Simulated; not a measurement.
# Pb2P6, a composed functional: a self-consistent calculation at fixed positions

Program: an electronic-structure code (development build), plane waves with its own PAW datasets. The cell is a known structure type with other elements put in, then strained and with its atoms displaced. It was generated, and needn't be a real material.

## Input

Lengths are in Å, energies in eV and positions fractional. Keys for the starting density, mixing and convergence are left out.

```yaml
crystal:
  lattice:
    - [4.067802, 2.266995, 3.372315]
    - [-3.854416, 2.305712, 3.105847]
    - [0.140224, -4.585279, 3.247285]
  atoms:
    - { symbol: Pb, position: [0.276441, 0.278029, 0.273547] }
    - { symbol: Pb, position: [0.720343, 0.72453, 0.723626] }
    - { symbol: P, position: [0.783307, 0.238728, 0.789945] }
    - { symbol: P, position: [0.795789, 0.802766, 0.235337] }
    - { symbol: P, position: [0.252882, 0.798252, 0.797737] }
    - { symbol: P, position: [0.209103, 0.757699, 0.205019] }
    - { symbol: P, position: [0.75044, 0.204138, 0.206214] }
    - { symbol: P, position: [0.213066, 0.195757, 0.757132] }
kpoints:
  mp_grid: { grid: [2, 2, 2], shift: [0, 0, 0] }
magnetization:
  spin_polarized: false
scf:
  occupations: { method: fermi_dirac, width: 0.0716 }
hamiltonian:
  pseudopotentials: { kind: paw }
  xc: { exchange: pbe, correlation: pbe, exx: { coeff: 0.162 } }
basis:
  ecutwfc: 420
```

## Result

The hybrid ran on the mesh above. Its free energy and density were then corrected to a 3×4×3 mesh, by adding the change that a PBE run showed between the two meshes.

- Free energy: -28348.6813 eV per cell, -3543.5852 eV per atom (its zero depends on the PAW datasets)
- Valence electrons: 58
- k-points at the start of the run: 8
- Spin: not polarised

Electrons near each atom are the smooth valence density's integral over a sphere (radii in Å: Pb 1.40, P 1.39). The spheres may overlap, only waves up to 11 Å⁻¹ are summed, and the values aren't ionic charges.

| Atom | Electrons |
|---|---|
| Pb 1 | 12.01 |
| Pb 2 | 12.01 |
| P 3 | 4.36 |
| P 4 | 4.49 |
| P 5 | 4.57 |
| P 6 | 4.45 |
| P 7 | 4.52 |
| P 8 | 4.47 |

Long-wave Fourier components of the smooth valence density, as its integral over the cell times exp(-iG·r), in electrons:

| h k l | d, Å | Re | Im |
|---|---|---|---|
| 1 0 0 | 5.746 | -0.37 | -0.06 |
| 0 0 1 | 5.614 | 1.04 | -0.01 |
| 0 1 0 | 5.458 | 1.23 | 0.03 |
| 1 0 1 | 4.088 | -12.2 | -0.69 |
| 0 1 -1 | 3.980 | 14.2 | -0.17 |
| 1 1 0 | 3.961 | -11.8 | 0.16 |
| 1 -1 0 | 3.954 | 13.8 | 0.10 |
| 1 0 -1 | 3.947 | 13.8 | 0.32 |
| 0 1 1 | 3.849 | -11.8 | 0.34 |
| 1 -1 1 | 3.308 | -4.31 | -0.13 |
| 1 1 -1 | 3.237 | -5.14 | 0.15 |
| 1 1 1 | 3.236 | 13.5 | 0.11 |
| 1 -1 -1 | 3.161 | -4.37 | -0.03 |
| 2 0 0 | 2.873 | -22.2 | -0.19 |

This state isn't known to be the ground state.
